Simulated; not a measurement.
# Mg2Ti2N4, LDA +U: a self-consistent calculation at fixed positions

Program: an electronic-structure code (development build), plane waves with its own PAW datasets. The cell is a known structure type with other elements put in, at an estimated volume. It was generated, and needn't be a real material.

## Input

Lengths are in Å, energies in eV and positions fractional. Keys for the starting density, mixing and convergence are left out.

```yaml
crystal:
  lattice:
    - [2.865021, 0.0, 0.0]
    - [-1.432506, 2.481185, 0.0]
    - [0.0, 0.0, 10.384326]
  atoms:
    - { symbol: Mg, position: [0.0, 0.0, 0.0] }
    - { symbol: Mg, position: [0.0, 0.0, 0.5] }
    - { symbol: Ti, position: [0.33333, 0.66667, 0.75], spin: 1.0 }
    - { symbol: Ti, position: [0.66666, 0.33333, 0.25], spin: 1.0 }
    - { symbol: "N", position: [0.33333, 0.66667, 0.1384] }
    - { symbol: "N", position: [0.66666, 0.33333, 0.6384] }
    - { symbol: "N", position: [0.33333, 0.66667, 0.3616] }
    - { symbol: "N", position: [0.66667, 0.33334, 0.8616] }
kpoints:
  mp_grid: { grid: [7, 7, 2], shift: [0.0, 0.0, 0.0] }
magnetization:
  spin_polarized: true
scf:
  occupations: { method: fermi_dirac }
hamiltonian:
  pseudopotentials: { kind: paw }
  xc: lda
  hubbard:
    sites: [{ species: Ti, l: d, u_eff: 6.22 }]
    projectors: all-electron-ortho-atomic
basis:
  ecutwfc: 420
```

## Result

- Free energy: -10198.1616 eV per cell, -1274.7702 eV per atom (its zero depends on the PAW datasets)
- Energy extrapolated to zero smearing: -10198.1606 eV per cell
- Valence electrons: 64
- k-points at the start of the run: 16
- Spin: collinear, with every site's spin moment under 0.01 μB

Electrons near each atom are the smooth valence density's integral over a sphere (radii in Å: Mg 1.40, Ti 1.40, N 1.02). The spheres may overlap, only waves up to 11 Å⁻¹ are summed, and the values aren't ionic charges.

| Atom | Electrons |
|---|---|
| Mg 1 | 9.69 |
| Mg 2 | 9.69 |
| Ti 3 | 12.08 |
| Ti 4 | 12.08 |
| N 5 | 5.10 |
| N 6 | 5.10 |
| N 7 | 5.10 |
| N 8 | 5.10 |

Long-wave Fourier components of the smooth valence density, as the integral over the cell of the density times exp(-iG·r), in electrons:

| h k l | d, Å | Re | Im |
|---|---|---|---|
| 0 0 2 | 5.192 | -5.25 | 0.00 |
| 0 0 4 | 2.596 | 14.3 | 0.00 |
| 0 1 0 | 2.481 | 1.01 | 0.00 |
| 1 0 0 | 2.481 | 1.01 | 0.00 |
| 1 -1 0 | 2.481 | 1.01 | 0.00 |
| 0 1 1 | 2.413 | -2.76 | 0.00 |
| 0 1 -1 | 2.413 | 2.76 | 0.00 |
| 1 0 1 | 2.413 | 2.76 | 0.00 |
| 1 0 -1 | 2.413 | -2.76 | 0.00 |
| 1 -1 1 | 2.413 | -2.76 | 0.00 |
| 1 -1 -1 | 2.413 | 2.76 | 0.00 |
| 0 1 2 | 2.239 | 18.7 | 0.00 |
| 0 1 -2 | 2.239 | 18.7 | 0.00 |
| 1 0 2 | 2.239 | 18.7 | 0.00 |

This state isn't known to be the ground state.
